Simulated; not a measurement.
# In4AuOCa2, PBEsol: a self-consistent calculation at fixed positions

Program: an electronic-structure code (development build), plane waves with its own PAW datasets. The cell is a crystal's, with a point defect. It was generated, and needn't be a real material.

## Input

Lengths are in Å, energies in eV and positions fractional. Keys for the starting density, mixing and convergence are left out.

```yaml
crystal:
  lattice:
    - [4.49046, -0.028092, -0.061925]
    - [2.278311, -5.271817, 0.069339]
    - [0.103086, 0.141789, -7.390166]
  atoms:
    - { symbol: In, position: [0.352032, 0.292628, 0.953805] }
    - { symbol: In, position: [0.64645, 0.724413, 0.460033] }
    - { symbol: In, position: [0.634914, 0.733373, 0.044648] }
    - { symbol: In, position: [0.362983, 0.2662, 0.544412] }
    - { symbol: Au, position: [0.783525, 0.422315, 0.762794] }
    - { symbol: O, position: [0.208233, 0.583365, 0.240412] }
    - { symbol: Ca, position: [0.064153, 0.867544, 0.753839] }
    - { symbol: Ca, position: [0.922234, 0.143912, 0.254925] }
kpoints:
  mp_grid: { grid: [5, 4, 3], shift: [0.5, 0.5, 0.0] }
magnetization:
  spin_polarized: false
scf:
  occupations: { method: gaussian, width: 0.0482 }
  lower_state_search: "off"
hamiltonian:
  pseudopotentials: { kind: paw }
  xc: pbesol
total_charge: -1
basis:
  ecutwfc: 420
```

## Result

- Free energy: -39246.6851 eV per cell, -4905.8356 eV per atom (its zero depends on the PAW datasets)
- Energy extrapolated to zero smearing: -39246.6821 eV per cell
- Valence electrons: 98
- k-points at the start of the run: 30
- Spin: not polarised

Electrons near each atom are the smooth valence density's integral over a sphere (radii in Å: In 1.40, Au 1.40, O 0.95, Ca 1.40). The spheres may overlap, only waves up to 11 Å⁻¹ are summed, and the values aren't ionic charges.

| Atom | Electrons |
|---|---|
| In 1 | 11.62 |
| In 2 | 11.55 |
| In 3 | 11.59 |
| In 4 | 11.61 |
| Au 5 | 18.10 |
| O 6 | 5.40 |
| Ca 7 | 8.57 |
| Ca 8 | 8.47 |

Long-wave Fourier components of the smooth valence density, as its integral over the cell times exp(-iG·r), in electrons:

| h k l | d, Å | Re | Im |
|---|---|---|---|
| 0 0 1 | 7.384 | 1.54 | 12.1 |
| 0 1 0 | 5.255 | -15.4 | -4.91 |
| 0 1 -1 | 4.361 | -11.5 | 8.75 |
| 0 1 1 | 4.205 | 6.73 | -8.15 |
| 1 1 0 | 4.148 | -7.32 | -8.41 |
| 1 0 0 | 4.108 | -6.96 | 9.60 |
| 0 0 2 | 3.692 | -1.31 | 2.07 |
| 1 0 1 | 3.654 | -4.76 | 1.54 |
| 1 1 1 | 3.633 | 6.53 | 2.21 |
| 1 1 -1 | 3.600 | -4.32 | -2.52 |
| 1 0 -1 | 3.529 | 5.37 | -1.80 |
| 0 1 -2 | 3.077 | 1.21 | 5.56 |
| 0 1 2 | 2.968 | 4.51 | 2.03 |
| 1 0 2 | 2.804 | -29.9 | -5.45 |

This state isn't known to be the ground state.
